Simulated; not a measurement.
# Ir3EuSi2, PBE: a self-consistent calculation at fixed positions

Program: an electronic-structure code (development build), plane waves with its own PAW datasets. The cell is a known structure type with other elements put in, then strained and with its atoms displaced. It was generated, and needn't be a real material.

## Input

Lengths are in Å, energies in eV and positions fractional. Keys for the starting density, mixing and convergence are left out.

```yaml
crystal:
  lattice:
    - [2.996071, 5.210573, -0.002107]
    - [-3.007373, 5.217098, 0.004068]
    - [-0.003477, 0.000638, 3.381281]
  atoms:
    - { symbol: Ir, position: [0.495338, 0.514645, 0.499272] }
    - { symbol: Ir, position: [0.495315, 0.986628, 0.513334] }
    - { symbol: Ir, position: [0.990286, 0.508872, 0.488791] }
    - { symbol: Eu, position: [0.988158, 0.010378, 0.013108] }
    - { symbol: Si, position: [0.330234, 0.344158, 0.023093] }
    - { symbol: Si, position: [0.66217, 0.664752, 0.990826] }
kpoints:
  mp_grid: { grid: [4, 4, 5], shift: [0.5, 0.5, 0.0] }
magnetization:
  spin_polarized: false
scf:
  occupations: { method: fermi_dirac }
  lower_state_search: "off"
hamiltonian:
  pseudopotentials: { kind: paw }
  xc: pbe
basis:
  ecutwfc: 420
```

## Result

- Free energy: -45841.3313 eV per cell, -7640.2219 eV per atom (its zero depends on the PAW datasets)
- Energy extrapolated to zero smearing: -45840.8561 eV per cell
- Valence electrons: 76
- k-points at the start of the run: 40
- Spin: not polarised

Electrons near each atom are the smooth valence density's integral over a sphere (radii in Å: Ir 1.40, Eu 1.40, Si 1.40). The spheres may overlap, only waves up to 11 Å⁻¹ are summed, and the values aren't ionic charges.

| Atom | Electrons |
|---|---|
| Ir 1 | 16.20 |
| Ir 2 | 16.11 |
| Ir 3 | 16.14 |
| Eu 4 | 14.67 |
| Si 5 | 3.93 |
| Si 6 | 4.33 |

Long-wave Fourier components of the smooth valence density, as its integral over the cell times exp(-iG·r), in electrons:

| h k l | d, Å | Re | Im |
|---|---|---|---|
| 1 1 0 | 5.214 | -2.87 | -2.44 |
| 0 1 0 | 5.208 | -3.30 | 2.48 |
| 1 0 0 | 5.198 | -3.20 | 0.99 |
| 0 0 1 | 3.381 | -19.7 | -0.93 |
| 1 2 0 | 3.011 | 1.87 | -1.55 |
| 2 1 0 | 3.005 | 1.45 | 1.93 |
| 1 -1 0 | 3.002 | 1.50 | 2.04 |
| 0 1 1 | 2.838 | 17.2 | -1.90 |
| 1 1 1 | 2.837 | 17.8 | 0.89 |
| 1 1 -1 | 2.836 | 17.3 | 2.65 |
| 1 0 -1 | 2.836 | 17.6 | 2.79 |
| 0 1 -1 | 2.833 | 17.7 | -3.54 |
| 1 0 1 | 2.832 | 17.5 | -1.49 |
| 2 2 0 | 2.607 | 32.8 | 1.11 |

This state isn't known to be the ground state.
